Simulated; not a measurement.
# AuF7CuY2O2, r2SCAN: a self-consistent calculation at fixed positions

Program: an electronic-structure code (development build), plane waves with its own PAW datasets. The cell is a stack of two films. It was generated, and needn't be a real material.

## Input

Lengths are in Å, energies in eV and positions fractional. Keys for the starting density, mixing and convergence are left out.

```yaml
crystal:
  lattice:
    - [3.776692, -0.029745, 0.092579]
    - [-1.669057, -5.344571, 0.138353]
    - [0.223021, -0.292727, 9.059745]
  atoms:
    - { symbol: Au, position: [0.259304, 0.523404, 0.302917] }
    - { symbol: F, position: [0.025065, 0.786052, 0.375604] }
    - { symbol: F, position: [0.484599, 0.252945, 0.229699] }
    - { symbol: F, position: [0.879097, 0.041176, 0.046392] }
    - { symbol: F, position: [0.215931, 0.672271, 0.146073] }
    - { symbol: F, position: [0.293937, 0.365158, 0.462744] }
    - { symbol: Cu, position: [0.367289, 0.041234, 0.046345] }
    - { symbol: "Y", position: [0.361741, 0.482657, 0.842928] }
    - { symbol: "Y", position: [0.119256, 0.992205, 0.626874] }
    - { symbol: F, position: [0.542568, 0.859479, 0.78778] }
    - { symbol: F, position: [0.929321, 0.616869, 0.678791] }
    - { symbol: O, position: [0.176871, 0.12444, 0.897672] }
    - { symbol: O, position: [0.295773, 0.345404, 0.575051] }
kpoints:
  mp_grid: { grid: [5, 4, 2], shift: [0.0, 0.5, 0.5] }
magnetization:
  spin_polarized: false
scf:
  occupations: { method: fermi_dirac }
  lower_state_search: "off"
hamiltonian:
  pseudopotentials: { kind: paw }
  xc: r2scan
basis:
  ecutwfc: 500
```

## Result

- Free energy: -34301.5985 eV per cell, -2638.5845 eV per atom (its zero depends on the PAW datasets)
- Energy extrapolated to zero smearing: -34301.5148 eV per cell
- Valence electrons: 121
- k-points at the start of the run: 20
- Spin: not polarised

Electrons near each atom are the smooth valence density's integral over a sphere (radii in Å: Au 1.40, F 0.96, Cu 1.40, Y 1.40, O 0.95). The spheres may overlap, only waves up to 11 Å⁻¹ are summed, and the values aren't ionic charges.

| Atom | Electrons |
|---|---|
| Au 1 | 19.56 |
| F 2 | 6.71 |
| F 3 | 6.72 |
| F 4 | 6.82 |
| F 5 | 7.05 |
| F 6 | 8.25 |
| Cu 7 | 19.74 |
| Y 8 | 9.21 |
| Y 9 | 9.24 |
| F 10 | 6.81 |
| F 11 | 6.81 |
| O 12 | 5.92 |
| O 13 | 7.39 |

Long-wave Fourier components of the smooth valence density, as its integral over the cell times exp(-iG·r), in electrons:

| h k l | d, Å | Re | Im |
|---|---|---|---|
| 0 0 1 | 9.037 | 8.64 | -8.60 |
| 0 1 0 | 5.349 | 1.69 | -2.44 |
| 0 1 1 | 4.741 | 24.8 | 5.53 |
| 0 0 2 | 4.518 | -3.55 | -3.65 |
| 0 1 -1 | 4.477 | 28.8 | -14.2 |
| 1 0 0 | 3.608 | -6.31 | -47.4 |
| 0 1 2 | 3.569 | 23.7 | -33.1 |
| 1 -1 0 | 3.505 | 8.71 | -3.79 |
| 1 0 1 | 3.430 | -27.5 | 2.90 |
| 0 1 -2 | 3.346 | 27.8 | 2.69 |
| 1 -1 1 | 3.291 | -11.1 | 7.30 |
| 1 0 -1 | 3.277 | -0.84 | -3.64 |
| 1 -1 -1 | 3.244 | -13.1 | -15.2 |
| 0 0 3 | 3.012 | 13.9 | -5.59 |

This state isn't known to be the ground state.
